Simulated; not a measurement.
# B2S2Zr2, r2SCAN: a self-consistent calculation at fixed positions

Program: an electronic-structure code (development build), plane waves with its own PAW datasets. The cell is a known structure type with other elements put in, at an estimated volume. It was generated, and needn't be a real material.

## Input

Lengths are in Å, energies in eV and positions fractional. Keys for the starting density, mixing and convergence are left out.

```yaml
crystal:
  lattice:
    - [3.295167, 0.0, 0.0]
    - [0.0, 3.295167, 0.0]
    - [0.0, 0.0, 7.601434]
  atoms:
    - { symbol: B, position: [0.0, 0.0, 0.0] }
    - { symbol: B, position: [0.5, 0.5, 0.0] }
    - { symbol: S, position: [0.5, 0.0, 0.6219] }
    - { symbol: S, position: [0.0, 0.5, 0.3781] }
    - { symbol: Zr, position: [0.5, 0.0, 0.2574] }
    - { symbol: Zr, position: [0.0, 0.5, 0.7426] }
kpoints:
  mp_grid: { grid: [6, 6, 3], shift: [0.5, 0.5, 0.0] }
magnetization:
  spin_polarized: false
scf:
  occupations: { method: fermi_dirac, width: 0.114 }
  lower_state_search: "off"
hamiltonian:
  pseudopotentials: { kind: paw }
  xc: r2scan
basis:
  ecutwfc: 500
```

## Result

- Free energy: -10518.9119 eV per cell, -1753.1520 eV per atom (its zero depends on the PAW datasets)
- Energy extrapolated to zero smearing: -10518.8575 eV per cell
- Valence electrons: 42
- k-points at the start of the run: 12
- Spin: not polarised

Electrons near each atom are the smooth valence density's integral over a sphere (radii in Å: B 1.15, S 1.32, Zr 1.40). The spheres may overlap, only waves up to 11 Å⁻¹ are summed, and the values aren't ionic charges.

| Atom | Electrons |
|---|---|
| B 1 | 2.52 |
| B 2 | 2.52 |
| S 3 | 5.74 |
| S 4 | 5.74 |
| Zr 5 | 10.33 |
| Zr 6 | 10.33 |

Long-wave Fourier components of the smooth valence density, as its integral over the cell times exp(-iG·r), in electrons:

| h k l | d, Å | Re | Im |
|---|---|---|---|
| 0 0 1 | 7.601 | -3.20 | 0.00 |
| 0 0 2 | 3.801 | -11.1 | 0.00 |
| 0 1 1 | 3.023 | 0.00 | -8.17 |
| 0 1 -1 | 3.023 | 0.00 | 8.17 |
| 1 0 1 | 3.023 | 0.00 | 8.17 |
| 1 0 -1 | 3.023 | 0.00 | -8.17 |
| 0 0 3 | 2.534 | 5.56 | 0.00 |
| 0 1 2 | 2.490 | 0.00 | -2.73 |
| 0 1 -2 | 2.490 | 0.00 | 2.73 |
| 1 0 2 | 2.490 | 0.00 | 2.73 |
| 1 0 -2 | 2.490 | 0.00 | -2.73 |
| 1 1 0 | 2.330 | -9.72 | 0.00 |
| 1 -1 0 | 2.330 | -9.72 | 0.00 |
| 1 1 1 | 2.228 | 3.60 | 0.00 |

This state isn't known to be the ground state.
